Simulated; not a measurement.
# Co2SmB2, PBE +U: a self-consistent calculation at fixed positions

Program: an electronic-structure code (development build), plane waves with its own PAW datasets. The cell matches entry 1511006 of the Crystallography Open Database, at 0.989 times its volume per atom.

## Input

Lengths are in Å, energies in eV and positions fractional. Keys for the starting density, mixing and convergence are left out.

```yaml
crystal:
  lattice:
    - [-1.77504992, 1.77504992, 4.79756686]
    - [1.77504992, -1.77504992, 4.79756686]
    - [1.77504992, 1.77504992, -4.79756686]
  atoms:
    - { symbol: Co, position: [0.75, 0.25, 0.5], spin: 3.0 }
    - { symbol: Co, position: [0.25, 0.75, 0.5], spin: 3.0 }
    - { symbol: Sm, position: [0.0, 0.0, 0.0], spin: 5.0 }
    - { symbol: B, position: [0.375, 0.375, 0.0] }
    - { symbol: B, position: [0.625, 0.625, 0.0] }
kpoints:
  mp_grid: { grid: [5, 5, 7], shift: [0.5, 0.5, 0.0] }
magnetization:
  spin_polarized: true
scf:
  occupations: { method: fermi_dirac }
  lower_state_search: full
hamiltonian:
  pseudopotentials: { kind: paw }
  xc: pbe
  hubbard:
    projectors: all-electron-ortho-atomic
    sites: [{ species: Co, l: d, u_eff: 4.14 }]
basis:
  ecutwfc: 420
```

## Result

- Free energy: -18803.5235 eV per cell, -3760.7047 eV per atom (its zero depends on the PAW datasets)
- Energy extrapolated to zero smearing: -18803.3969 eV per cell
- Valence electrons: 56
- k-points at the start of the run: 88 (the crystal's symmetry wasn't imposed)
- Spin: collinear
- Total spin moment of the cell: about 3.3 μB

Electrons near each atom are the smooth valence density's integral over a sphere (radii in Å: Co 1.39, Sm 1.40, B 1.15). The spheres may overlap, only waves up to 11 Å⁻¹ are summed, and the values aren't ionic charges. The spin moments are the program's own, from other spheres that don't overlap.

| Atom | Electrons | Spin moment, μB |
|---|---|---|
| Co 1 | 17.15 | -1.36 |
| Co 2 | 17.15 | -1.36 |
| Sm 3 | 13.84 | 5.37 |
| B 4 | 2.79 | 0.10 |
| B 5 | 2.79 | 0.10 |

Long-wave Fourier components of the smooth valence density, as its integral over the cell times exp(-iG·r), in electrons:

| h k l | d, Å | Re | Im |
|---|---|---|---|
| 1 1 -1 | 4.798 | -17.7 | 0.00 |
| 0 1 -1 | 3.329 | 7.33 | 0.00 |
| 0 1 0 | 3.329 | 7.33 | 0.00 |
| 1 0 0 | 3.329 | 7.33 | 0.00 |
| 1 0 -1 | 3.329 | 7.33 | 0.00 |
| 0 0 1 | 2.510 | -13.7 | 0.00 |
| 1 -1 0 | 2.510 | -13.7 | 0.00 |
| 2 2 -2 | 2.399 | 26.9 | 0.00 |
| 1 2 -2 | 2.376 | 7.84 | 0.00 |
| 1 2 -1 | 2.376 | 7.84 | 0.00 |
| 2 1 -1 | 2.376 | 7.84 | 0.00 |
| 2 1 -2 | 2.376 | 7.84 | 0.00 |
| 0 2 -1 | 2.224 | 26.9 | 0.00 |
| 1 1 0 | 2.224 | 26.9 | 0.00 |

This state isn't known to be the ground state. An open f shell has many self-consistent states, and a run often ends in a higher one.
